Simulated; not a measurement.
# Ba2YCu3O7, PBEsol: a self-consistent calculation at fixed positions

Program: an electronic-structure code (development build), plane waves with its own PAW datasets. The cell matches entry 1001457 of the Crystallography Open Database, at 1.032 times its volume per atom.

## Input

Lengths are in Å, energies in eV and positions fractional. Keys for the starting density, mixing and convergence are left out.

```yaml
crystal:
  lattice:
    - [3.86036373, 0.0, 0.0]
    - [0.0, 3.92553503, 0.0]
    - [0.0, 0.0, 11.79721741]
  atoms:
    - { symbol: Ba, position: [0.5, 0.5, 0.1841] }
    - { symbol: Ba, position: [0.5, 0.5, 0.8159] }
    - { symbol: "Y", position: [0.5, 0.5, 0.5] }
    - { symbol: Cu, position: [0.0, 0.0, 0.0] }
    - { symbol: Cu, position: [0.0, 0.0, 0.3549] }
    - { symbol: Cu, position: [0.0, 0.0, 0.6451] }
    - { symbol: O, position: [0.0, 0.0, 0.1581] }
    - { symbol: O, position: [0.0, 0.0, 0.8419] }
    - { symbol: O, position: [0.5, 0.0, 0.3779] }
    - { symbol: O, position: [0.5, 0.0, 0.6221] }
    - { symbol: O, position: [0.0, 0.5, 0.3777] }
    - { symbol: O, position: [0.0, 0.5, 0.6223] }
    - { symbol: O, position: [0.0, 0.5, 0.0] }
kpoints:
  mp_grid: { grid: [5, 5, 2], shift: [0.5, 0.5, 0.0] }
magnetization:
  spin_polarized: false
scf:
  occupations: { method: fermi_dirac, width: 0.0105 }
  lower_state_search: "off"
hamiltonian:
  pseudopotentials: { kind: paw }
  xc: pbesol
basis:
  ecutwfc: 420
```

## Result

- Free energy: -39219.0330 eV per cell, -3016.8487 eV per atom (its zero depends on the PAW datasets)
- Energy extrapolated to zero smearing: -39219.0319 eV per cell
- Valence electrons: 130
- k-points at the start of the run: 18
- Spin: not polarised

Electrons near each atom are the smooth valence density's integral over a sphere (radii in Å: Ba 1.40, Y 1.40, Cu 1.40, O 0.95). The spheres may overlap, only waves up to 11 Å⁻¹ are summed, and the values aren't ionic charges.

| Atom | Electrons |
|---|---|
| Ba 1 | 7.38 |
| Ba 2 | 7.38 |
| Y 3 | 8.92 |
| Cu 4 | 19.26 |
| Cu 5 | 19.02 |
| Cu 6 | 19.02 |
| O 7 | 5.58 |
| O 8 | 5.58 |
| O 9 | 5.65 |
| O 10 | 5.65 |
| O 11 | 5.64 |
| O 12 | 5.64 |
| O 13 | 5.56 |

Long-wave Fourier components of the smooth valence density, as its integral over the cell times exp(-iG·r), in electrons:

| h k l | d, Å | Re | Im |
|---|---|---|---|
| 0 0 1 | 11.797 | -11.7 | 0.00 |
| 0 0 2 | 5.899 | 9.32 | 0.00 |
| 0 0 3 | 3.932 | 37.2 | 0.00 |
| 0 1 0 | 3.925 | 35.8 | 0.00 |
| 1 0 0 | 3.860 | 46.1 | 0.00 |
| 0 1 1 | 3.725 | -0.48 | 0.00 |
| 0 1 -1 | 3.725 | -0.48 | 0.00 |
| 1 0 1 | 3.669 | 9.64 | 0.00 |
| 1 0 -1 | 3.669 | 9.64 | 0.00 |
| 0 1 2 | 3.268 | -1.47 | 0.00 |
| 0 1 -2 | 3.268 | -1.47 | 0.00 |
| 1 0 2 | 3.230 | 7.90 | 0.00 |
| 1 0 -2 | 3.230 | 7.90 | 0.00 |
| 0 0 4 | 2.949 | -25.5 | 0.00 |

This state isn't known to be the ground state.
